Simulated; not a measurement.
# Ru2LiO6Ag3, PBE: a self-consistent calculation at fixed positions

Program: an electronic-structure code (development build), plane waves with its own PAW datasets. The cell is strained, with displaced atoms. It was generated, and needn't be a real material.

## Input

Lengths are in Å, energies in eV and positions fractional. Keys for the starting density, mixing and convergence are left out.

```yaml
crystal:
  lattice:
    - [2.723066, 4.611247, -0.053005]
    - [2.527348, -4.49805, 0.145015]
    - [1.665556, 0.175983, -6.296534]
  atoms:
    - { symbol: Ru, position: [0.382742, 0.684412, 0.968521] }
    - { symbol: Ru, position: [0.696604, 0.381854, 0.945656] }
    - { symbol: Li, position: [0.016445, 0.966188, 0.015834] }
    - { symbol: O, position: [0.368414, 0.391701, 0.815033] }
    - { symbol: O, position: [0.593228, 0.556529, 0.160328] }
    - { symbol: O, position: [0.690628, 0.053774, 0.835894] }
    - { symbol: O, position: [0.944038, 0.271641, 0.15351] }
    - { symbol: O, position: [0.330587, 0.996127, 0.1479] }
    - { symbol: O, position: [0.093228, 0.714429, 0.855771] }
    - { symbol: Ag, position: [0.821853, 0.160509, 0.45543] }
    - { symbol: Ag, position: [0.189502, 0.827531, 0.49262] }
    - { symbol: Ag, position: [0.472615, 0.488664, 0.474936] }
kpoints:
  mp_grid: { grid: [4, 4, 3], shift: [0.0, 0.0, 0.0] }
magnetization:
  spin_polarized: false
scf:
  occupations: { method: fermi_dirac }
  lower_state_search: "off"
hamiltonian:
  pseudopotentials: { kind: paw }
  xc: pbe
basis:
  ecutwfc: 420
```

## Result

- Free energy: -38130.2165 eV per cell, -3177.5180 eV per atom (its zero depends on the PAW datasets)
- Energy extrapolated to zero smearing: -38130.1075 eV per cell
- Valence electrons: 128
- k-points at the start of the run: 26
- Spin: not polarised

Electrons near each atom are the smooth valence density's integral over a sphere (radii in Å: Ru 1.40, Li 1.40, O 0.95, Ag 1.40). The spheres may overlap, only waves up to 11 Å⁻¹ are summed, and the values aren't ionic charges.

| Atom | Electrons |
|---|---|
| Ru 1 | 16.07 |
| Ru 2 | 15.87 |
| Li 3 | 3.68 |
| O 4 | 5.70 |
| O 5 | 5.73 |
| O 6 | 5.78 |
| O 7 | 5.62 |
| O 8 | 5.60 |
| O 9 | 5.77 |
| Ag 10 | 18.18 |
| Ag 11 | 17.96 |
| Ag 12 | 18.16 |

Long-wave Fourier components of the smooth valence density, as the integral over the cell of the density times exp(-iG·r), in electrons:

| h k l | d, Å | Re | Im |
|---|---|---|---|
| 0 0 1 | 6.320 | -2.81 | -0.63 |
| 1 -1 0 | 4.548 | -11.6 | 2.58 |
| 1 0 0 | 4.506 | -16.8 | -1.86 |
| 0 1 0 | 4.390 | -12.2 | -0.30 |
| 1 0 1 | 4.153 | -5.70 | 2.22 |
| 0 1 1 | 3.961 | -14.6 | -1.60 |
| 1 -1 1 | 3.772 | -2.93 | -5.99 |
| 1 -1 -1 | 3.616 | -7.59 | 0.52 |
| 0 1 -1 | 3.331 | -4.70 | 5.95 |
| 1 0 -1 | 3.323 | -9.04 | 6.85 |
| 0 0 2 | 3.160 | 44.0 | 20.8 |
| 1 0 2 | 2.926 | -13.1 | -6.82 |
| 0 1 2 | 2.821 | -3.69 | 1.24 |
| 1 -1 2 | 2.651 | -10.6 | -5.44 |

This state isn't known to be the ground state.
